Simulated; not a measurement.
# La2Te2, HSE06 with spin-orbit coupling: a self-consistent calculation at fixed positions

Program: an electronic-structure code (development build), plane waves with its own PAW datasets. The cell is strained, with displaced atoms. It was generated, and needn't be a real material.

## Input

Lengths are in Å, energies in eV and positions fractional. Keys for the starting density, mixing and convergence are left out.

```yaml
crystal:
  lattice:
    - [-2.962333, 6.193443, 3.165579]
    - [3.215739, 0.138906, 3.141173]
    - [3.271084, 3.209316, 0.083561]
  atoms:
    - { symbol: La, position: [0.002711, 0.998073, 0.974419] }
    - { symbol: La, position: [0.488144, 0.492283, 0.995866] }
    - { symbol: Te, position: [0.236637, 0.751179, 0.490976] }
    - { symbol: Te, position: [0.754561, 0.269897, 0.48913] }
kpoints:
  mp_grid: { grid: [2, 3, 3], shift: [0, 0, 0] }
magnetization:
  noncollinear: true
  spin_orbit: true
scf:
  occupations: { method: fermi_dirac }
hamiltonian:
  pseudopotentials: { kind: paw_fr }
  xc: hse06
basis:
  ecutwfc: 420
```

## Result

The hybrid ran on the mesh above. Its free energy and density were then corrected to a 3×5×5 mesh, by adding the change that a PBE run showed between the two meshes.

- Free energy: -26477.3238 eV per cell, -6619.3309 eV per atom (its zero depends on the PAW datasets)
- Valence electrons: 54
- k-points at the start of the run: 10
- Spin: spinor wavefunctions, with every site's spin moment under 0.01 μB

Electrons near each atom are the smooth valence density's integral over a sphere (radii in Å: La 1.40, Te 1.40). The spheres may overlap, only waves up to 11 Å⁻¹ are summed, and the values aren't ionic charges.

| Atom | Electrons |
|---|---|
| La 1 | 8.25 |
| La 2 | 8.20 |
| Te 3 | 14.37 |
| Te 4 | 14.33 |

Long-wave Fourier components of the smooth valence density, as its integral over the cell times exp(-iG·r), in electrons:

| h k l | d, Å | Re | Im |
|---|---|---|---|
| 1 0 0 | 7.117 | 1.65 | -0.78 |
| 0 1 1 | 3.912 | 1.17 | 0.59 |
| 1 0 1 | 3.780 | -1.15 | 0.12 |
| 1 1 1 | 3.753 | -11.4 | 1.15 |
| 0 1 0 | 3.724 | -1.29 | -0.13 |
| 0 0 1 | 3.621 | -11.4 | -0.38 |
| 2 0 0 | 3.558 | -11.3 | -0.60 |
| 1 -1 0 | 3.538 | -11.2 | -2.04 |
| 1 -1 -1 | 3.175 | 28.4 | -0.21 |
| 2 0 1 | 3.113 | 27.4 | 3.53 |
| 1 1 0 | 3.104 | 27.5 | -0.25 |
| 2 1 1 | 2.934 | -2.98 | -0.48 |
| 1 0 -1 | 2.862 | -1.16 | -0.78 |
| 2 -1 0 | 2.804 | -0.92 | -0.62 |

This state isn't known to be the ground state.
